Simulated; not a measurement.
# Bi4ZnSe7, PBE: a self-consistent calculation at fixed positions

Program: an electronic-structure code (development build), plane waves with its own PAW datasets. The cell is a known structure type with other elements put in, then strained and with its atoms displaced. It was generated, and needn't be a real material.

## Input

Lengths are in Å, energies in eV and positions fractional. Keys for the starting density, mixing and convergence are left out.

```yaml
crystal:
  lattice:
    - [-0.069309, 3.955801, -0.001016]
    - [6.641893, -2.089356, 0.065643]
    - [2.923091, -0.048347, -11.833273]
  atoms:
    - { symbol: Bi, position: [0.113928, 0.245712, 0.073369] }
    - { symbol: Bi, position: [0.881109, 0.753207, 0.925103] }
    - { symbol: Bi, position: [0.329279, 0.648208, 0.338648] }
    - { symbol: Bi, position: [0.670117, 0.361778, 0.670168] }
    - { symbol: Zn, position: [0.989487, 0.006117, 0.496339] }
    - { symbol: Se, position: [0.964829, 0.945859, 0.311638] }
    - { symbol: Se, position: [0.033061, 0.06392, 0.698806] }
    - { symbol: Se, position: [0.245895, 0.508607, 0.852832] }
    - { symbol: Se, position: [0.747773, 0.49441, 0.140894] }
    - { symbol: Se, position: [0.372557, 0.701535, 0.544985] }
    - { symbol: Se, position: [0.633234, 0.292313, 0.453979] }
    - { symbol: Se, position: [0.524288, 0.997455, 0.007238] }
kpoints:
  mp_grid: { grid: [5, 3, 2], shift: [0.5, 0.5, 0.5] }
magnetization:
  spin_polarized: false
scf:
  occupations: { method: fermi_dirac }
  lower_state_search: "off"
hamiltonian:
  pseudopotentials: { kind: paw }
  xc: pbe
basis:
  ecutwfc: 420
```

## Result

- Free energy: -91192.4197 eV per cell, -7599.3683 eV per atom (its zero depends on the PAW datasets)
- Energy extrapolated to zero smearing: -91192.4192 eV per cell
- Valence electrons: 184
- k-points at the start of the run: 15
- Spin: not polarised

Electrons near each atom are the smooth valence density's integral over a sphere (radii in Å: Bi 1.40, Zn 1.40, Se 1.40). The spheres may overlap, only waves up to 11 Å⁻¹ are summed, and the values aren't ionic charges.

| Atom | Electrons |
|---|---|
| Bi 1 | 12.73 |
| Bi 2 | 12.71 |
| Bi 3 | 12.75 |
| Bi 4 | 12.71 |
| Zn 5 | 11.21 |
| Se 6 | 15.09 |
| Se 7 | 15.05 |
| Se 8 | 15.01 |
| Se 9 | 15.01 |
| Se 10 | 15.04 |
| Se 11 | 15.01 |
| Se 12 | 15.08 |

Long-wave Fourier components of the smooth valence density, as its integral over the cell times exp(-iG·r), in electrons:

| h k l | d, Å | Re | Im |
|---|---|---|---|
| 0 0 1 | 11.861 | -6.47 | 0.18 |
| 0 1 0 | 6.427 | 0.17 | -0.42 |
| 0 1 1 | 6.290 | -0.69 | -2.01 |
| 0 0 2 | 5.931 | 23.3 | 1.29 |
| 0 1 -1 | 5.174 | -13.5 | 2.16 |
| 0 1 2 | 4.965 | -15.2 | 2.41 |
| 0 0 3 | 3.954 | 8.65 | -7.66 |
| 0 1 -2 | 3.931 | 33.8 | -0.11 |
| 1 -1 0 | 3.815 | 13.4 | 4.33 |
| 0 1 3 | 3.778 | -3.24 | -2.12 |
| 1 0 0 | 3.744 | 9.54 | 3.17 |
| 1 -1 -1 | 3.707 | 4.21 | -0.80 |
| 1 0 1 | 3.641 | 12.8 | 2.52 |
| 1 -1 1 | 3.562 | -10.8 | 0.58 |

This state isn't known to be the ground state.
